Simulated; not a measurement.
# Cr2Fe2S4, a composed functional: a self-consistent calculation at fixed positions

Program: an electronic-structure code (development build), plane waves with its own PAW datasets. The cell is a known structure type with other elements put in, at an estimated volume. It was generated, and needn't be a real material.

## Input

Lengths are in Å, energies in eV and positions fractional. Keys for the starting density, mixing and convergence are left out.

```yaml
crystal:
  lattice:
    - [0.0, 5.24829094, 0.0]
    - [5.24829094, 0.0, 0.0]
    - [2.62414497, 2.62414497, -5.15814814]
  atoms:
    - { symbol: Cr, position: [0.0, 0.0, 0.0] }
    - { symbol: Cr, position: [0.75, 0.25, 0.5] }
    - { symbol: Fe, position: [0.5, 0.5, 0.0] }
    - { symbol: Fe, position: [0.25, 0.75, 0.5] }
    - { symbol: S, position: [0.375, 0.395, 0.75] }
    - { symbol: S, position: [0.605, 0.125, 0.25] }
    - { symbol: S, position: [0.875, 0.855, 0.75] }
    - { symbol: S, position: [0.145, 0.625, 0.25] }
kpoints:
  mp_grid: { grid: [4, 4, 4], shift: [0.0, 0.0, 0.0] }
magnetization:
  spin_polarized: false
scf:
  occupations: { method: fermi_dirac }
  lower_state_search: "off"
hamiltonian:
  pseudopotentials: { kind: paw }
  xc: { exchange: rpw86, correlation: pbe }
basis:
  ecutwfc: 420
```

## Result

- Free energy: -19480.3658 eV per cell, -2435.0457 eV per atom (its zero depends on the PAW datasets)
- Energy extrapolated to zero smearing: -19480.1732 eV per cell
- Valence electrons: 84
- k-points at the start of the run: 13
- Spin: not polarised

Electrons near each atom are the smooth valence density's integral over a sphere (radii in Å: Cr 1.40, Fe 1.40, S 1.32). The spheres may overlap, only waves up to 11 Å⁻¹ are summed, and the values aren't ionic charges.

| Atom | Electrons |
|---|---|
| Cr 1 | 13.42 |
| Cr 2 | 13.42 |
| Fe 3 | 16.10 |
| Fe 4 | 16.10 |
| S 5 | 5.64 |
| S 6 | 5.64 |
| S 7 | 5.64 |
| S 8 | 5.64 |

Long-wave Fourier components of the smooth valence density, as its integral over the cell times exp(-iG·r), in electrons:

| h k l | d, Å | Re | Im |
|---|---|---|---|
| 0 1 0 | 4.678 | -2.88 | 2.88 |
| 0 1 1 | 4.678 | -2.88 | -2.88 |
| 1 0 0 | 4.678 | -2.88 | -2.88 |
| 1 0 1 | 4.678 | -2.88 | 2.88 |
| 1 1 0 | 3.013 | 41.7 | 10.5 |
| 1 1 2 | 3.013 | 41.7 | -10.5 |
| 1 -1 1 | 3.013 | 41.7 | 10.5 |
| 1 -1 -1 | 3.013 | 41.7 | -10.5 |
| 0 1 -1 | 2.876 | -1.63 | -1.63 |
| 1 0 -1 | 2.876 | -1.63 | 1.63 |
| 0 1 2 | 2.876 | -1.63 | 1.63 |
| 1 0 2 | 2.876 | -1.63 | -1.63 |
| 0 2 1 | 2.624 | 30.2 | 0.00 |
| 2 0 1 | 2.624 | 30.2 | 0.00 |

This state isn't known to be the ground state.
